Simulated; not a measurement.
# PaNa3F8, r2SCAN: a self-consistent calculation at fixed positions

Program: an electronic-structure code (development build), plane waves with its own PAW datasets. The cell matches entry 1527191 of the Crystallography Open Database, at 0.980 times its volume per atom.

## Input

Lengths are in Å, energies in eV and positions fractional. Keys for the starting density, mixing and convergence are left out.

```yaml
crystal:
  lattice:
    - [0.0, 5.456828, 0.0]
    - [5.456828, 0.0, 0.0]
    - [2.728414, 2.728414, -5.448881]
  atoms:
    - { symbol: Pa, position: [0.0, 0.0, 0.0] }
    - { symbol: Na, position: [0.75, 0.25, 0.5] }
    - { symbol: Na, position: [0.25, 0.75, 0.5] }
    - { symbol: F, position: [0.3489, 0.3489, 0.7748] }
    - { symbol: F, position: [0.3489, 0.8763, 0.7748] }
    - { symbol: F, position: [0.8763, 0.8763, 0.7748] }
    - { symbol: F, position: [0.8763, 0.3489, 0.7748] }
    - { symbol: F, position: [0.6511, 0.1237, 0.2252] }
    - { symbol: F, position: [0.6511, 0.6511, 0.2252] }
    - { symbol: F, position: [0.1237, 0.6511, 0.2252] }
    - { symbol: F, position: [0.1237, 0.1237, 0.2252] }
    - { symbol: Na, position: [0.5, 0.5, 0.0] }
kpoints:
  mp_grid: { grid: [4, 4, 4], shift: [0.0, 0.0, 0.0] }
magnetization:
  spin_polarized: false
scf:
  occupations: { method: gaussian, width: 0.0102 }
  lower_state_search: "off"
hamiltonian:
  pseudopotentials: { kind: paw }
  xc: r2scan
basis:
  ecutwfc: 500
```

## Result

- Free energy: -24621.4715 eV per cell, -2051.7893 eV per atom (its zero depends on the PAW datasets)
- Energy extrapolated to zero smearing: -24621.4715 eV per cell
- Valence electrons: 96
- k-points at the start of the run: 13
- Spin: not polarised

Electrons near each atom are the smooth valence density's integral over a sphere (radii in Å: Pa 1.40, Na 1.40, F 0.96). The spheres may overlap, only waves up to 11 Å⁻¹ are summed, and the values aren't ionic charges.

| Atom | Electrons |
|---|---|
| Pa 1 | 9.76 |
| Na 2 | 8.27 |
| Na 3 | 8.27 |
| F 4 | 6.76 |
| F 5 | 6.76 |
| F 6 | 6.76 |
| F 7 | 6.76 |
| F 8 | 6.76 |
| F 9 | 6.76 |
| F 10 | 6.76 |
| F 11 | 6.76 |
| Na 12 | 8.36 |

Long-wave Fourier components of the smooth valence density, as its integral over the cell times exp(-iG·r), in electrons:

| h k l | d, Å | Re | Im |
|---|---|---|---|
| 0 0 1 | 5.449 | 9.19 | 0.00 |
| 0 1 0 | 4.879 | 3.82 | 0.00 |
| 0 1 1 | 4.879 | 3.82 | 0.00 |
| 1 0 0 | 4.879 | 3.82 | 0.00 |
| 1 0 1 | 4.879 | 3.82 | 0.00 |
| 1 1 1 | 3.859 | -0.40 | 0.00 |
| 1 -1 0 | 3.859 | -0.40 | 0.00 |
| 1 1 0 | 3.149 | 25.5 | 0.00 |
| 1 1 2 | 3.149 | 25.5 | 0.00 |
| 1 -1 1 | 3.149 | 25.5 | 0.00 |
| 1 -1 -1 | 3.149 | 25.5 | 0.00 |
| 0 1 2 | 3.024 | -4.06 | 0.00 |
| 0 1 -1 | 3.024 | -4.06 | 0.00 |
| 1 0 2 | 3.024 | -4.06 | 0.00 |

This state isn't known to be the ground state.
